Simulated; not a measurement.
# InLuPd2, a composed functional: a self-consistent calculation at fixed positions

Program: an electronic-structure code (development build), plane waves with its own PAW datasets. The cell is a known structure type with other elements put in, at an estimated volume. It was generated, and needn't be a real material.

## Input

Lengths are in Å, energies in eV and positions fractional. Keys for the starting density, mixing and convergence are left out.

```yaml
crystal:
  lattice:
    - [0.0, 3.26178, 3.26178]
    - [3.26178, 0.0, 3.26178]
    - [3.26178, 3.26178, 0.0]
  atoms:
    - { symbol: In, position: [0.0, 0.0, 0.0] }
    - { symbol: Lu, position: [0.5, 0.5, 0.5] }
    - { symbol: Pd, position: [0.25, 0.25, 0.25] }
    - { symbol: Pd, position: [0.75, 0.75, 0.75] }
kpoints:
  mp_grid: { grid: [3, 3, 3], shift: [0, 0, 0] }
magnetization:
  spin_polarized: false
scf:
  occupations: { method: methfessel_paxton, width: 0.0553 }
hamiltonian:
  pseudopotentials: { kind: paw }
  xc: { preset: r2scan0, exx: 0.398 }
basis:
  ecutwfc: 500
```

## Result

The hybrid ran on the mesh above. Its free energy and density were then corrected to a 5×5×5 mesh, by adding the change that an r2SCAN run showed between the two meshes.

- Free energy: -34319.8320 eV per cell, -8579.9580 eV per atom (its zero depends on the PAW datasets)
- Valence electrons: 74
- k-points at the start of the run: 4
- Spin: not polarised

Electrons near each atom are the smooth valence density's integral over a sphere (radii in Å: In 1.40, Lu 1.40, Pd 1.40). The spheres may overlap, only waves up to 11 Å⁻¹ are summed, and the values aren't ionic charges.

| Atom | Electrons |
|---|---|
| In 1 | 11.67 |
| Lu 2 | 22.91 |
| Pd 3 | 17.56 |
| Pd 4 | 17.56 |

Long-wave Fourier components of the smooth valence density, as its integral over the cell times exp(-iG·r), in electrons:

| h k l | d, Å | Re | Im |
|---|---|---|---|
| 0 0 1 | 3.766 | -10.2 | 0.00 |
| 0 1 0 | 3.766 | -10.2 | 0.00 |
| 1 0 0 | 3.766 | -10.2 | 0.00 |
| 1 1 1 | 3.766 | -10.2 | 0.00 |
| 0 1 1 | 3.262 | 1.11 | 0.00 |
| 1 0 1 | 3.262 | 1.11 | 0.00 |
| 1 1 0 | 3.262 | 1.11 | 0.00 |
| 0 1 -1 | 2.306 | 38.1 | 0.00 |
| 1 0 -1 | 2.306 | 38.1 | 0.00 |
| 1 1 2 | 2.306 | 38.1 | 0.00 |
| 1 2 1 | 2.306 | 38.1 | 0.00 |
| 1 -1 0 | 2.306 | 38.1 | 0.00 |
| 2 1 1 | 2.306 | 38.1 | 0.00 |
| 0 1 2 | 1.967 | -7.73 | 0.00 |

This state isn't known to be the ground state.
